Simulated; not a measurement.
# Fe2Nb2O8, PBE: a self-consistent calculation at fixed positions

Program: an electronic-structure code (development build), plane waves with its own PAW datasets. The cell matches entry 2002235 of the Crystallography Open Database, at 1.005 times its volume per atom.

## Input

Lengths are in Å, energies in eV and positions fractional. Keys for the starting density, mixing and convergence are left out.

```yaml
crystal:
  lattice:
    - [5.000511, 0.0, 0.0]
    - [0.0, 5.61656, 0.0]
    - [-0.004868, 0.0, 4.644906]
  atoms:
    - { symbol: Fe, position: [0.25, 0.6687, 0.5] }
    - { symbol: Fe, position: [0.75, 0.3313, 0.5] }
    - { symbol: Nb, position: [0.25, 0.1824, 0.0] }
    - { symbol: Nb, position: [0.75, 0.8176, 0.0] }
    - { symbol: O, position: [0.919, 0.116, 0.767] }
    - { symbol: O, position: [0.581, 0.116, 0.233] }
    - { symbol: O, position: [0.081, 0.884, 0.233] }
    - { symbol: O, position: [0.419, 0.884, 0.767] }
    - { symbol: O, position: [0.418, 0.384, 0.738] }
    - { symbol: O, position: [0.082, 0.384, 0.262] }
    - { symbol: O, position: [0.582, 0.616, 0.262] }
    - { symbol: O, position: [0.918, 0.616, 0.738] }
kpoints:
  mp_grid: { grid: [4, 3, 4], shift: [0.0, 0.0, 0.0] }
magnetization:
  spin_polarized: false
scf:
  occupations: { method: fermi_dirac }
  lower_state_search: "off"
hamiltonian:
  pseudopotentials: { kind: paw }
  xc: pbe
basis:
  ecutwfc: 420
```

## Result

- Free energy: -22607.6802 eV per cell, -1883.9734 eV per atom (its zero depends on the PAW datasets)
- Energy extrapolated to zero smearing: -22607.4848 eV per cell
- Valence electrons: 106
- k-points at the start of the run: 20
- Spin: not polarised

Electrons near each atom are the smooth valence density's integral over a sphere (radii in Å: Fe 1.40, Nb 1.40, O 0.95). The spheres may overlap, only waves up to 11 Å⁻¹ are summed, and the values aren't ionic charges.

| Atom | Electrons |
|---|---|
| Fe 1 | 16.03 |
| Fe 2 | 16.03 |
| Nb 3 | 12.09 |
| Nb 4 | 12.09 |
| O 5 | 5.72 |
| O 6 | 5.72 |
| O 7 | 5.72 |
| O 8 | 5.72 |
| O 9 | 5.72 |
| O 10 | 5.72 |
| O 11 | 5.72 |
| O 12 | 5.72 |

Long-wave Fourier components of the smooth valence density, as its integral over the cell times exp(-iG·r), in electrons:

| h k l | d, Å | Re | Im |
|---|---|---|---|
| 0 1 0 | 5.617 | -5.30 | 0.00 |
| 0 0 1 | 4.645 | -7.64 | 0.00 |
| 1 1 0 | 3.735 | 7.04 | 0.00 |
| 1 -1 0 | 3.735 | -7.04 | 0.00 |
| 0 1 1 | 3.579 | 21.0 | 0.00 |
| 0 1 -1 | 3.579 | 21.0 | 0.00 |
| 1 1 -1 | 2.912 | -29.9 | 0.00 |
| 1 -1 -1 | 2.912 | 29.9 | 0.00 |
| 1 1 1 | 2.909 | -29.9 | 0.00 |
| 1 -1 1 | 2.909 | 29.9 | 0.00 |
| 0 2 0 | 2.808 | -15.8 | 0.00 |
| 2 0 0 | 2.500 | -14.7 | 0.00 |
| 1 2 0 | 2.449 | -9.94 | 0.00 |
| 1 -2 0 | 2.449 | 9.94 | 0.00 |

This state isn't known to be the ground state.
